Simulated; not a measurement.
# F6FeNb, PBE with spin-orbit coupling: a self-consistent calculation at fixed positions

Program: an electronic-structure code (development build), plane waves with its own PAW datasets. The cell is a crystal's, with a point defect. It was generated, and needn't be a real material.

## Input

Lengths are in Å, energies in eV and positions fractional. Keys for the starting density, mixing and convergence are left out.

```yaml
crystal:
  lattice:
    - [5.446364, 0.009537, 0.047705]
    - [-2.714923, 4.778161, 5.7e-05]
    - [-2.679144, 1.613434, 4.739746]
  atoms:
    - { symbol: F, position: [0.367978, 0.229235, 0.296875] }
    - { symbol: F, position: [0.737101, 0.843006, 0.237787] }
    - { symbol: F, position: [0.163225, 0.662315, 0.251608] }
    - { symbol: F, position: [0.636173, 0.761449, 0.736222] }
    - { symbol: F, position: [0.310737, 0.218582, 0.734546] }
    - { symbol: F, position: [0.837639, 0.342806, 0.741542] }
    - { symbol: Fe, position: [0.978409, 0.003414, 0.972802], spin: 4, spin_axis: [-0.4718, 0.28413, 0.83467] }
    - { symbol: Nb, position: [0.511447, 0.516313, 0.51101], spin: 1, spin_axis: [-0.4718, 0.28413, 0.83467] }
kpoints:
  mp_grid: { grid: [4, 4, 4], shift: [0.0, 0.5, 0.5] }
magnetization:
  noncollinear: true
  spin_orbit: true
scf:
  occupations: { method: methfessel_paxton, width: 0.1622 }
hamiltonian:
  pseudopotentials: { kind: paw_fr }
  xc: pbe
basis:
  ecutwfc: 420
```

## Result

- Free energy: -13887.4347 eV per cell, -1735.9293 eV per atom (its zero depends on the PAW datasets)
- Energy extrapolated to zero smearing: -13887.4365 eV per cell
- Valence electrons: 71
- k-points at the start of the run: 64
- Spin: spinor wavefunctions
- Total spin moment of the cell: about (-0.3, -1.9, 2.3) μB

Electrons near each atom are the smooth valence density's integral over a sphere (radii in Å: F 0.96, Fe 1.40, Nb 1.40). The spheres may overlap, only waves up to 11 Å⁻¹ are summed, and the values aren't ionic charges. The spin moments are the program's own, under a smooth weight round each atom that overlaps its neighbours', so an atom can show some of a neighbour's spin and they needn't add up to the total.

| Atom | Electrons | Spin moment (x, y, z), μB |
|---|---|---|
| F 1 | 6.69 | 0.00, 0.00, 0.00 |
| F 2 | 6.73 | -0.01, -0.07, 0.09 |
| F 3 | 6.71 | 0.00, -0.03, 0.04 |
| F 4 | 6.76 | -0.01, -0.05, 0.07 |
| F 5 | 6.84 | 0.00, -0.01, 0.01 |
| F 6 | 6.74 | -0.01, -0.08, 0.10 |
| Fe 7 | 15.26 | -0.29, -2.09, 2.60 |
| Nb 8 | 12.15 | 0.04, 0.33, -0.41 |

Long-wave Fourier components of the smooth valence density, as its integral over the cell times exp(-iG·r), in electrons:

| h k l | d, Å | Re | Im |
|---|---|---|---|
| 0 0 1 | 4.755 | 1.00 | 3.01 |
| 1 0 0 | 4.525 | -0.62 | 2.99 |
| 0 1 0 | 4.521 | 3.40 | -0.13 |
| 1 -1 -1 | 4.472 | 4.54 | -0.19 |
| 0 1 1 | 3.991 | 30.3 | 0.23 |
| 1 -1 0 | 3.958 | 26.8 | 2.16 |
| 1 0 -1 | 3.911 | 30.2 | 3.02 |
| 1 0 1 | 2.877 | 11.5 | 2.42 |
| 0 1 -1 | 2.845 | 8.97 | 2.14 |
| 1 -1 -2 | 2.833 | 9.66 | -1.76 |
| 1 1 0 | 2.756 | 3.17 | 3.47 |
| 1 -2 -1 | 2.748 | 5.44 | 1.82 |
| 2 -1 -1 | 2.723 | 3.39 | 2.96 |
| 0 1 2 | 2.461 | 7.89 | 4.18 |

This state isn't known to be the ground state.
